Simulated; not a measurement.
# B4La2Ni5, PBE: a self-consistent calculation at fixed positions

Program: an electronic-structure code (development build), plane waves with its own PAW datasets. The cell is disordered. It was generated, and needn't be a real material.

## Input

Lengths are in Å, energies in eV and positions fractional. Keys for the starting density, mixing and convergence are left out.

```yaml
crystal:
  lattice:
    - [5.197566, 0.301588, 0.586739]
    - [0.638695, 5.584043, 0.96253]
    - [-0.772914, 0.010402, 4.824139]
  atoms:
    - { symbol: B, position: [0.249913, 0.498768, 0.36311] }
    - { symbol: B, position: [0.581991, 0.382768, 0.473669] }
    - { symbol: La, position: [0.670083, 0.803029, 0.400656] }
    - { symbol: La, position: [0.123994, 0.863095, 0.002468] }
    - { symbol: Ni, position: [0.75038, 0.289577, 0.134053] }
    - { symbol: Ni, position: [0.468223, 0.529576, 0.805377] }
    - { symbol: Ni, position: [0.432988, 0.123585, 0.713686] }
    - { symbol: Ni, position: [0.093728, 0.112789, 0.433461] }
    - { symbol: Ni, position: [0.327554, 0.255195, 0.105559] }
    - { symbol: B, position: [0.129787, 0.404004, 0.687474] }
    - { symbol: B, position: [0.797676, 0.131546, 0.663675] }
kpoints:
  mp_grid: { grid: [4, 3, 4], shift: [0.5, 0.0, 0.5] }
magnetization:
  spin_polarized: false
scf:
  occupations: { method: fermi_dirac }
  lower_state_search: "off"
hamiltonian:
  pseudopotentials: { kind: paw }
  xc: pbe
basis:
  ecutwfc: 420
```

## Result

- Free energy: -42318.1743 eV per cell, -3847.1068 eV per atom (its zero depends on the PAW datasets)
- Energy extrapolated to zero smearing: -42318.0581 eV per cell
- Valence electrons: 124
- k-points at the start of the run: 24
- Spin: not polarised

Electrons near each atom are the smooth valence density's integral over a sphere (radii in Å: B 1.15, La 1.40, Ni 1.38). The spheres may overlap, only waves up to 11 Å⁻¹ are summed, and the values aren't ionic charges.

| Atom | Electrons |
|---|---|
| B 1 | 3.02 |
| B 2 | 3.28 |
| La 3 | 8.48 |
| La 4 | 8.62 |
| Ni 5 | 17.96 |
| Ni 6 | 18.18 |
| Ni 7 | 18.57 |
| Ni 8 | 18.36 |
| Ni 9 | 18.40 |
| B 10 | 2.80 |
| B 11 | 3.10 |

Long-wave Fourier components of the smooth valence density, as its integral over the cell times exp(-iG·r), in electrons:

| h k l | d, Å | Re | Im |
|---|---|---|---|
| 0 1 0 | 5.528 | 6.78 | -42.8 |
| 1 0 0 | 5.132 | -22.7 | -16.3 |
| 0 0 1 | 4.815 | 6.18 | -0.06 |
| 1 1 0 | 4.193 | 8.68 | -2.26 |
| 0 1 1 | 3.964 | -27.4 | -11.8 |
| 1 0 -1 | 3.654 | -21.3 | 23.9 |
| 1 -1 0 | 3.440 | 23.9 | -14.3 |
| 1 0 1 | 3.385 | -2.81 | -23.6 |
| 0 1 -1 | 3.370 | -4.38 | -2.38 |
| 1 1 1 | 3.262 | 1.48 | 12.1 |
| 1 1 -1 | 3.071 | 18.2 | 15.2 |
| 1 -1 -1 | 3.026 | -10.8 | -12.5 |
| 0 2 0 | 2.764 | -11.3 | -17.0 |
| 1 2 0 | 2.661 | -20.0 | -0.71 |

This state isn't known to be the ground state.
